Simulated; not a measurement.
# Pb3I5Ba, revPBE: a self-consistent calculation at fixed positions

Program: an electronic-structure code (development build), plane waves with its own PAW datasets. The cell is a crystal's, with a point defect. It was generated, and needn't be a real material.

## Input

Lengths are in Å, energies in eV and positions fractional. Keys for the starting density, mixing and convergence are left out.

```yaml
crystal:
  lattice:
    - [4.597654, 0.021413, -0.002496]
    - [-2.280283, 3.964197, 0.014338]
    - [-0.01147, 0.069442, 21.117614]
  atoms:
    - { symbol: Pb, position: [0.97439, 0.01403, 0.000826] }
    - { symbol: Pb, position: [0.990956, 0.990046, 0.315154] }
    - { symbol: Pb, position: [0.707991, 0.313519, 0.659525] }
    - { symbol: I, position: [0.911272, 0.945854, 0.577327] }
    - { symbol: I, position: [0.347849, 0.595735, 0.08681] }
    - { symbol: Ba, position: [0.664721, 0.283309, 0.918414] }
    - { symbol: I, position: [0.332883, 0.643376, 0.752603] }
    - { symbol: I, position: [0.636811, 0.373846, 0.249102] }
    - { symbol: I, position: [0.346227, 0.69072, 0.420207] }
kpoints:
  mp_grid: { grid: [5, 5, 1], shift: [0.5, 0.5, 0.5] }
magnetization:
  spin_polarized: false
scf:
  occupations: { method: fermi_dirac, width: 0.0325 }
  lower_state_search: "off"
hamiltonian:
  pseudopotentials: { kind: paw }
  xc: revpbe
basis:
  ecutwfc: 420
```

## Result

- Free energy: -79307.4719 eV per cell, -8811.9413 eV per atom (its zero depends on the PAW datasets)
- Energy extrapolated to zero smearing: -79307.4582 eV per cell
- Valence electrons: 137
- k-points at the start of the run: 13
- Spin: not polarised

Electrons near each atom are the smooth valence density's integral over a sphere (radii in Å: Pb 1.40, I 1.40, Ba 1.40). The spheres may overlap, only waves up to 11 Å⁻¹ are summed, and the values aren't ionic charges.

| Atom | Electrons |
|---|---|
| Pb 1 | 12.13 |
| Pb 2 | 11.90 |
| Pb 3 | 11.89 |
| I 4 | 15.12 |
| I 5 | 15.08 |
| Ba 6 | 7.46 |
| I 7 | 15.10 |
| I 8 | 15.18 |
| I 9 | 15.07 |

Long-wave Fourier components of the smooth valence density, as its integral over the cell times exp(-iG·r), in electrons:

| h k l | d, Å | Re | Im |
|---|---|---|---|
| 0 0 1 | 21.117 | -5.48 | -5.30 |
| 0 0 2 | 10.559 | -3.54 | -8.49 |
| 0 0 3 | 7.039 | 31.2 | -2.10 |
| 0 0 4 | 5.279 | 9.19 | -9.08 |
| 0 0 5 | 4.223 | 3.44 | -6.28 |
| 1 0 0 | 3.996 | -4.27 | 0.37 |
| 0 1 0 | 3.975 | -5.29 | 9.64 |
| 1 -1 0 | 3.964 | 7.13 | 17.5 |
| 1 0 1 | 3.928 | -6.86 | -3.40 |
| 1 0 -1 | 3.925 | -2.24 | -7.32 |
| 0 1 1 | 3.911 | -9.44 | -6.56 |
| 0 1 -1 | 3.901 | -7.30 | -10.0 |
| 1 -1 -1 | 3.899 | 8.70 | 13.0 |
| 1 -1 1 | 3.893 | -5.54 | -9.36 |

This state isn't known to be the ground state.
